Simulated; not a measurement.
# Os2Hf2Ru4Nb4, PBE: a self-consistent calculation at fixed positions

Program: an electronic-structure code (development build), plane waves with its own PAW datasets. The cell is a stack of two films. It was generated, and needn't be a real material.

## Input

Lengths are in Å, energies in eV and positions fractional. Keys for the starting density, mixing and convergence are left out.

```yaml
crystal:
  lattice:
    - [3.127086, 0.051567, -0.072622]
    - [-0.054476, -3.379188, 0.034506]
    - [-0.440801, -0.198256, 18.669434]
  atoms:
    - { symbol: Os, position: [0.996219, 0.63698, 0.128149] }
    - { symbol: Os, position: [0.978798, 0.632366, 0.298221] }
    - { symbol: Hf, position: [0.468643, 0.102764, 0.04109] }
    - { symbol: Hf, position: [0.484092, 0.140892, 0.212006] }
    - { symbol: Ru, position: [0.887875, 0.695045, 0.470437] }
    - { symbol: Ru, position: [0.881431, 0.704055, 0.626064] }
    - { symbol: Ru, position: [0.875104, 0.700094, 0.78928] }
    - { symbol: Ru, position: [0.890438, 0.699959, 0.941481] }
    - { symbol: Nb, position: [0.387729, 0.191284, 0.390093] }
    - { symbol: Nb, position: [0.389914, 0.178527, 0.549873] }
    - { symbol: Nb, position: [0.377118, 0.197622, 0.704694] }
    - { symbol: Nb, position: [0.389278, 0.202269, 0.866677] }
kpoints:
  mp_grid: { grid: [6, 5, 1], shift: [0.0, 0.5, 0.0] }
magnetization:
  spin_polarized: false
scf:
  occupations: { method: methfessel_paxton, width: 0.1502 }
  lower_state_search: "off"
hamiltonian:
  pseudopotentials: { kind: paw }
  xc: pbe
basis:
  ecutwfc: 420
```

## Result

- Free energy: -95938.5694 eV per cell, -7994.8808 eV per atom (its zero depends on the PAW datasets)
- Energy extrapolated to zero smearing: -95938.5683 eV per cell
- Valence electrons: 200
- k-points at the start of the run: 16
- Spin: not polarised

Electrons near each atom are the smooth valence density's integral over a sphere (radii in Å: Os 1.40, Hf 1.40, Ru 1.40, Nb 1.40). The spheres may overlap, only waves up to 11 Å⁻¹ are summed, and the values aren't ionic charges.

| Atom | Electrons |
|---|---|
| Os 1 | 14.99 |
| Os 2 | 14.90 |
| Hf 3 | 24.13 |
| Hf 4 | 24.29 |
| Ru 5 | 15.35 |
| Ru 6 | 15.43 |
| Ru 7 | 15.35 |
| Ru 8 | 15.30 |
| Nb 9 | 11.44 |
| Nb 10 | 11.58 |
| Nb 11 | 11.48 |
| Nb 12 | 11.53 |

Long-wave Fourier components of the smooth valence density, as its integral over the cell times exp(-iG·r), in electrons:

| h k l | d, Å | Re | Im |
|---|---|---|---|
| 0 0 1 | 18.651 | 12.1 | -11.1 |
| 0 0 2 | 9.326 | -1.00 | -12.1 |
| 0 0 3 | 6.217 | -4.85 | 3.59 |
| 0 0 4 | 4.663 | 9.02 | 0.64 |
| 0 0 5 | 3.730 | 9.99 | -16.1 |
| 0 1 0 | 3.377 | 10.9 | 1.50 |
| 0 1 1 | 3.335 | -1.16 | -13.6 |
| 0 1 -1 | 3.312 | 25.0 | -0.52 |
| 0 1 2 | 3.196 | -1.26 | -5.96 |
| 0 1 -2 | 3.156 | 13.4 | 14.4 |
| 1 0 0 | 3.123 | -7.88 | 4.40 |
| 0 0 6 | 3.109 | -3.52 | -6.30 |
| 1 0 -1 | 3.104 | -6.41 | -13.6 |
| 1 0 1 | 3.057 | -21.3 | 10.9 |

This state isn't known to be the ground state.
